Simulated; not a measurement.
# FeF6Rb2K, PBE: a self-consistent calculation at fixed positions

Program: an electronic-structure code (development build), plane waves with its own PAW datasets. The cell matches entry 1518173 of the Crystallography Open Database, at 1.020 times its volume per atom.

## Input

Lengths are in Å, energies in eV and positions fractional. Keys for the starting density, mixing and convergence are left out.

```yaml
crystal:
  lattice:
    - [0.0, 4.463498, 4.463498]
    - [4.463498, 0.0, 4.463498]
    - [4.463498, 4.463498, 0.0]
  atoms:
    - { symbol: Fe, position: [0.0, 0.0, 0.0] }
    - { symbol: F, position: [0.7843, 0.2157, 0.2157] }
    - { symbol: F, position: [0.2157, 0.7843, 0.2157] }
    - { symbol: F, position: [0.2157, 0.7843, 0.7843] }
    - { symbol: F, position: [0.7843, 0.2157, 0.7843] }
    - { symbol: F, position: [0.2157, 0.2157, 0.7843] }
    - { symbol: F, position: [0.7843, 0.7843, 0.2157] }
    - { symbol: Rb, position: [0.25, 0.25, 0.25] }
    - { symbol: Rb, position: [0.75, 0.75, 0.75] }
    - { symbol: K, position: [0.5, 0.5, 0.5] }
kpoints:
  mp_grid: { grid: [4, 4, 4], shift: [0.0, 0.0, 0.0] }
magnetization:
  spin_polarized: false
scf:
  occupations: { method: gaussian, width: 0.014 }
  lower_state_search: "off"
hamiltonian:
  pseudopotentials: { kind: paw }
  xc: pbe
basis:
  ecutwfc: 420
```

## Result

- Free energy: -17411.2157 eV per cell, -1741.1216 eV per atom (its zero depends on the PAW datasets)
- Energy extrapolated to zero smearing: -17411.2121 eV per cell
- Valence electrons: 85
- k-points at the start of the run: 8
- Spin: not polarised

Electrons near each atom are the smooth valence density's integral over a sphere (radii in Å: Fe 1.40, F 0.96, Rb 1.40, K 1.40). The spheres may overlap, only waves up to 11 Å⁻¹ are summed, and the values aren't ionic charges.

| Atom | Electrons |
|---|---|
| Fe 1 | 16.39 |
| F 2 | 6.69 |
| F 3 | 6.69 |
| F 4 | 6.69 |
| F 5 | 6.69 |
| F 6 | 6.69 |
| F 7 | 6.69 |
| Rb 8 | 7.42 |
| Rb 9 | 7.42 |
| K 10 | 7.91 |

Long-wave Fourier components of the smooth valence density, as its integral over the cell times exp(-iG·r), in electrons:

| h k l | d, Å | Re | Im |
|---|---|---|---|
| 0 0 1 | 5.154 | 15.1 | 0.00 |
| 0 1 0 | 5.154 | 15.1 | 0.00 |
| 1 0 0 | 5.154 | 15.1 | 0.00 |
| 1 1 1 | 5.154 | 15.1 | 0.00 |
| 0 1 1 | 4.463 | 21.7 | 0.00 |
| 1 0 1 | 4.463 | 21.7 | 0.00 |
| 1 1 0 | 4.463 | 21.7 | 0.00 |
| 1 2 1 | 3.156 | 16.4 | 0.00 |
| 2 1 1 | 3.156 | 16.4 | 0.00 |
| 0 1 -1 | 3.156 | 16.4 | 0.00 |
| 1 0 -1 | 3.156 | 16.4 | 0.00 |
| 1 1 2 | 3.156 | 16.4 | 0.00 |
| 1 -1 0 | 3.156 | 16.4 | 0.00 |
| 0 1 2 | 2.692 | 4.15 | 0.00 |

This state isn't known to be the ground state.
